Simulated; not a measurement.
# Ti2Pt4Si6, a composed functional: a self-consistent calculation at fixed positions

Program: an electronic-structure code (development build), plane waves with its own PAW datasets. The cell is a known structure type with other elements put in, at an estimated volume. It was generated, and needn't be a real material.

## Input

Lengths are in Å, energies in eV and positions fractional. Keys for the starting density, mixing and convergence are left out.

```yaml
crystal:
  lattice:
    - [3.455821, 0.0, 0.0]
    - [0.0, 9.076115, 0.0]
    - [0.0, 0.0, 5.437594]
  atoms:
    - { symbol: Ti, position: [0.0, 0.60503, 0.0003] }
    - { symbol: Ti, position: [0.0, 0.39497, 0.5003] }
    - { symbol: Pt, position: [0.5, 0.03196, 0.0] }
    - { symbol: Pt, position: [0.5, 0.96804, 0.5] }
    - { symbol: Pt, position: [0.0, 0.28522, 0.003] }
    - { symbol: Pt, position: [0.0, 0.71478, 0.503] }
    - { symbol: Si, position: [0.5, 0.2218, 0.6822] }
    - { symbol: Si, position: [0.5, 0.7782, 0.1822] }
    - { symbol: Si, position: [0.5, 0.4328, 0.1676] }
    - { symbol: Si, position: [0.5, 0.5672, 0.6676] }
    - { symbol: Si, position: [0.0, 0.131, 0.3482] }
    - { symbol: Si, position: [0.0, 0.869, 0.8482] }
kpoints:
  mp_grid: { grid: [5, 2, 4], shift: [0.5, 0.5, 0.0] }
magnetization:
  spin_polarized: false
scf:
  occupations: { method: fermi_dirac }
  lower_state_search: "off"
hamiltonian:
  pseudopotentials: { kind: paw }
  xc: { exchange: r2scan, correlation: pbe }
basis:
  ecutwfc: 500
```

## Result

- Free energy: -58989.2250 eV per cell, -4915.7688 eV per atom (its zero depends on the PAW datasets)
- Energy extrapolated to zero smearing: -58989.1674 eV per cell
- Valence electrons: 120
- k-points at the start of the run: 9
- Spin: not polarised

Electrons near each atom are the smooth valence density's integral over a sphere (radii in Å: Ti 1.40, Pt 1.40, Si 1.40). The spheres may overlap, only waves up to 11 Å⁻¹ are summed, and the values aren't ionic charges.

| Atom | Electrons |
|---|---|
| Ti 1 | 11.35 |
| Ti 2 | 11.35 |
| Pt 3 | 17.36 |
| Pt 4 | 17.36 |
| Pt 5 | 17.47 |
| Pt 6 | 17.47 |
| Si 7 | 3.84 |
| Si 8 | 3.84 |
| Si 9 | 3.92 |
| Si 10 | 3.92 |
| Si 11 | 3.89 |
| Si 12 | 3.89 |

Long-wave Fourier components of the smooth valence density, as its integral over the cell times exp(-iG·r), in electrons:

| h k l | d, Å | Re | Im |
|---|---|---|---|
| 0 1 0 | 9.076 | 7.54 | 0.00 |
| 0 1 1 | 4.665 | -0.75 | -19.1 |
| 0 1 -1 | 4.665 | 0.75 | -19.1 |
| 0 2 0 | 4.538 | 3.55 | 0.00 |
| 0 2 1 | 3.484 | 0.68 | -11.6 |
| 0 2 -1 | 3.484 | -0.68 | -11.6 |
| 1 0 0 | 3.456 | 13.3 | 0.00 |
| 1 1 0 | 3.230 | -36.3 | 0.00 |
| 1 -1 0 | 3.230 | -36.3 | 0.00 |
| 0 3 0 | 3.025 | 34.1 | 0.00 |
| 1 1 1 | 2.777 | -2.24 | -6.90 |
| 1 1 -1 | 2.777 | 2.24 | -6.90 |
| 1 -1 1 | 2.777 | 2.24 | 6.90 |
| 1 -1 -1 | 2.777 | -2.24 | 6.90 |

This state isn't known to be the ground state.
